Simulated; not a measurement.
# Se8Zn2Nd4Cu2, PBE: a self-consistent calculation at fixed positions

Program: an electronic-structure code (development build), plane waves with its own PAW datasets. The cell is a known structure type with other elements put in, then strained and with its atoms displaced. It was generated, and needn't be a real material.

## Input

Lengths are in Å, energies in eV and positions fractional. Keys for the starting density, mixing and convergence are left out.

```yaml
crystal:
  lattice:
    - [3.928676, -0.042373, -0.009644]
    - [2.036866, -6.694539, -0.023711]
    - [0.033039, -0.037804, -13.501005]
  atoms:
    - { symbol: Se, position: [0.000729, 0.000246, 0.998018] }
    - { symbol: Se, position: [0.003208, 0.000439, 0.50073] }
    - { symbol: Zn, position: [0.091872, 0.79179, 0.747363] }
    - { symbol: Zn, position: [0.88724, 0.20713, 0.248455] }
    - { symbol: Nd, position: [0.360398, 0.265485, 0.935655] }
    - { symbol: Nd, position: [0.624981, 0.726279, 0.438767] }
    - { symbol: Nd, position: [0.633863, 0.727032, 0.059307] }
    - { symbol: Nd, position: [0.375959, 0.2566, 0.561733] }
    - { symbol: Se, position: [0.256169, 0.478349, 0.39245] }
    - { symbol: Se, position: [0.733975, 0.527684, 0.885616] }
    - { symbol: Se, position: [0.745453, 0.522246, 0.611234] }
    - { symbol: Se, position: [0.24946, 0.470437, 0.11001] }
    - { symbol: Se, position: [0.433935, 0.146038, 0.749028] }
    - { symbol: Se, position: [0.570757, 0.85422, 0.251053] }
    - { symbol: Cu, position: [0.84435, 0.331394, 0.749644] }
    - { symbol: Cu, position: [0.162687, 0.669644, 0.252046] }
kpoints:
  mp_grid: { grid: [5, 3, 2], shift: [0.5, 0.0, 0.5] }
magnetization:
  spin_polarized: false
scf:
  occupations: { method: fermi_dirac }
  lower_state_search: "off"
hamiltonian:
  pseudopotentials: { kind: paw }
  xc: pbe
basis:
  ecutwfc: 420
```

## Result

- Free energy: -92973.2404 eV per cell, -5810.8275 eV per atom (its zero depends on the PAW datasets)
- Energy extrapolated to zero smearing: -92972.1280 eV per cell
- Valence electrons: 246
- k-points at the start of the run: 15
- Spin: not polarised

Electrons near each atom are the smooth valence density's integral over a sphere (radii in Å: Se 1.40, Zn 1.40, Nd 1.40, Cu 1.40). The spheres may overlap, only waves up to 11 Å⁻¹ are summed, and the values aren't ionic charges.

| Atom | Electrons |
|---|---|
| Se 1 | 15.21 |
| Se 2 | 15.21 |
| Zn 3 | 10.88 |
| Zn 4 | 10.87 |
| Nd 5 | 11.80 |
| Nd 6 | 11.84 |
| Nd 7 | 11.78 |
| Nd 8 | 11.82 |
| Se 9 | 15.36 |
| Se 10 | 15.34 |
| Se 11 | 15.33 |
| Se 12 | 15.30 |
| Se 13 | 15.36 |
| Se 14 | 15.31 |
| Cu 15 | 19.08 |
| Cu 16 | 18.99 |

Long-wave Fourier components of the smooth valence density, as its integral over the cell times exp(-iG·r), in electrons:

| h k l | d, Å | Re | Im |
|---|---|---|---|
| 0 0 1 | 13.501 | -0.94 | 1.30 |
| 0 0 2 | 6.750 | -13.8 | 0.53 |
| 0 1 0 | 6.672 | -27.3 | -0.30 |
| 0 1 1 | 5.995 | 43.6 | -0.35 |
| 0 1 -1 | 5.968 | -43.7 | -0.54 |
| 0 1 2 | 4.758 | 7.35 | -0.57 |
| 0 1 -2 | 4.732 | 10.7 | 0.61 |
| 0 0 3 | 4.500 | 0.12 | 0.08 |
| 1 1 0 | 3.790 | 5.09 | -0.57 |
| 1 0 0 | 3.746 | 9.80 | 0.40 |
| 0 1 3 | 3.740 | -4.70 | 4.75 |
| 0 1 -3 | 3.721 | 6.44 | -0.94 |
| 1 1 1 | 3.655 | 25.5 | -1.17 |
| 1 1 -1 | 3.643 | -27.7 | 0.77 |

This state isn't known to be the ground state.
